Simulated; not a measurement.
# Se4Cu2, PBE +U: a self-consistent calculation at fixed positions

Program: an electronic-structure code (development build), plane waves with its own PAW datasets. The cell is a known structure type with other elements put in, at an estimated volume. It was generated, and needn't be a real material.

## Input

Lengths are in Å, energies in eV and positions fractional. Keys for the starting density, mixing and convergence are left out.

```yaml
crystal:
  lattice:
    - [6.77745409, 0.0, 0.0]
    - [-1.69436352, 2.93472848, 0.0]
    - [0.0, 0.0, 6.1956631]
  atoms:
    - { symbol: Se, position: [0.16665, 0.6667, 0.25], spin: 0.0 }
    - { symbol: Se, position: [0.66665, 0.6667, 0.25], spin: 0.0 }
    - { symbol: Se, position: [0.33335, 0.3333, 0.75], spin: 0.0 }
    - { symbol: Se, position: [0.83335, 0.3333, 0.75], spin: 0.0 }
    - { symbol: Cu, position: [0.0, 0.0, 0.0], spin: 1.0 }
    - { symbol: Cu, position: [0.5, 0.0, 0.0], spin: 1.0 }
kpoints:
  mp_grid: { grid: [3, 6, 3], shift: [0.5, 0.0, 0.5] }
magnetization:
  spin_polarized: true
scf:
  occupations: { method: fermi_dirac }
  lower_state_search: "off"
hamiltonian:
  pseudopotentials: { kind: paw }
  xc: pbe
  hubbard:
    projectors: atomic
    sites: [{ species: Cu, l: d, u: 6.88, j: 0.55 }]
basis:
  ecutwfc: 420
```

## Result

- Free energy: -35124.2729 eV per cell, -5854.0455 eV per atom (its zero depends on the PAW datasets)
- Energy extrapolated to zero smearing: -35124.1834 eV per cell
- Valence electrons: 102
- k-points at the start of the run: 28
- Spin: collinear, with every site's spin moment under 0.01 μB

Electrons near each atom are the smooth valence density's integral over a sphere (radii in Å: Se 1.40, Cu 1.40). The spheres may overlap, only waves up to 11 Å⁻¹ are summed, and the values aren't ionic charges.

| Atom | Electrons |
|---|---|
| Se 1 | 14.83 |
| Se 2 | 14.83 |
| Se 3 | 14.83 |
| Se 4 | 14.83 |
| Cu 5 | 18.72 |
| Cu 6 | 18.72 |

Long-wave Fourier components of the smooth valence density, as the integral over the cell of the density times exp(-iG·r), in electrons:

| h k l | d, Å | Re | Im |
|---|---|---|---|
| 0 0 1 | 6.196 | 35.3 | 0.00 |
| 0 0 2 | 3.098 | -14.5 | 0.00 |
| 0 1 0 | 2.935 | 7.50 | 0.00 |
| 2 0 0 | 2.935 | 7.48 | 0.00 |
| 2 -1 0 | 2.935 | 7.48 | 0.00 |
| 0 1 1 | 2.652 | 61.8 | 0.00 |
| 0 1 -1 | 2.652 | -7.01 | 0.00 |
| 2 0 1 | 2.652 | -7.04 | 0.00 |
| 2 0 -1 | 2.652 | 61.8 | 0.00 |
| 2 -1 1 | 2.652 | 61.7 | 0.00 |
| 2 -1 -1 | 2.652 | -6.99 | 0.00 |
| 0 1 2 | 2.131 | 40.3 | 0.00 |
| 0 1 -2 | 2.131 | 40.3 | 0.00 |
| 2 0 2 | 2.131 | 40.4 | 0.00 |

This state isn't known to be the ground state.
